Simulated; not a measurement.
# F4Se4P2, a composed functional: a self-consistent calculation at fixed positions

Program: an electronic-structure code (development build), plane waves with its own PAW datasets. The cell is a known structure type with other elements put in, at an estimated volume. It was generated, and needn't be a real material.

## Input

Lengths are in Å, energies in eV and positions fractional. Keys for the starting density, mixing and convergence are left out.

```yaml
crystal:
  lattice:
    - [5.715256, 0.0, 0.0]
    - [-2.85374, 5.14617, 0.0]
    - [-2.37923, 1.608867, 5.870225]
  atoms:
    - { symbol: F, position: [0.5747, 0.3522, 0.2157] }
    - { symbol: F, position: [0.4253, 0.6478, 0.7843] }
    - { symbol: Se, position: [0.9165, 0.1049, 0.6679] }
    - { symbol: Se, position: [0.0835, 0.8951, 0.3321] }
    - { symbol: F, position: [0.1603, 0.5113, 0.2164] }
    - { symbol: F, position: [0.8397, 0.4887, 0.7836] }
    - { symbol: Se, position: [0.2673, 0.0465, 0.8542] }
    - { symbol: Se, position: [0.7327, 0.9535, 0.1458] }
    - { symbol: P, position: [0.129, 0.2601, 0.9997] }
    - { symbol: P, position: [0.871, 0.7399, 0.0003] }
kpoints:
  mp_grid: { grid: [4, 4, 3], shift: [0.5, 0.5, 0.0] }
magnetization:
  spin_polarized: false
scf:
  occupations: { method: fermi_dirac }
  lower_state_search: "off"
hamiltonian:
  pseudopotentials: { kind: paw }
  xc: { exchange: r2scan, correlation: pbesol }
basis:
  ecutwfc: 500
```

## Result

- Free energy: -26692.6957 eV per cell, -2669.2696 eV per atom (its zero depends on the PAW datasets)
- Energy extrapolated to zero smearing: -26692.5926 eV per cell
- Valence electrons: 102
- k-points at the start of the run: 24
- Spin: not polarised

Electrons near each atom are the smooth valence density's integral over a sphere (radii in Å: F 0.96, Se 1.40, P 1.39). The spheres may overlap, only waves up to 11 Å⁻¹ are summed, and the values aren't ionic charges.

| Atom | Electrons |
|---|---|
| F 1 | 6.65 |
| F 2 | 6.65 |
| Se 3 | 15.44 |
| Se 4 | 15.44 |
| F 5 | 6.65 |
| F 6 | 6.65 |
| Se 7 | 15.48 |
| Se 8 | 15.48 |
| P 9 | 4.51 |
| P 10 | 4.51 |

Long-wave Fourier components of the smooth valence density, as its integral over the cell times exp(-iG·r), in electrons:

| h k l | d, Å | Re | Im |
|---|---|---|---|
| 0 0 1 | 5.870 | 16.2 | 0.00 |
| 0 1 0 | 4.963 | 26.0 | 0.00 |
| 1 0 0 | 4.880 | 20.2 | 0.00 |
| 1 -1 -1 | 4.694 | 4.06 | 0.00 |
| 1 -1 0 | 4.490 | 13.4 | 0.00 |
| 0 1 1 | 4.408 | 11.2 | 0.00 |
| 1 0 -1 | 4.229 | -13.9 | 0.00 |
| 1 0 1 | 3.408 | -5.70 | 0.00 |
| 0 1 -1 | 3.376 | -8.65 | 0.00 |
| 1 -1 -2 | 3.175 | -36.6 | 0.00 |
| 1 -1 1 | 2.990 | -2.89 | 0.00 |
| 1 1 0 | 2.942 | 15.4 | 0.00 |
| 1 -2 -1 | 2.936 | 12.9 | 0.00 |
| 0 0 2 | 2.935 | -33.4 | 0.00 |

This state isn't known to be the ground state.
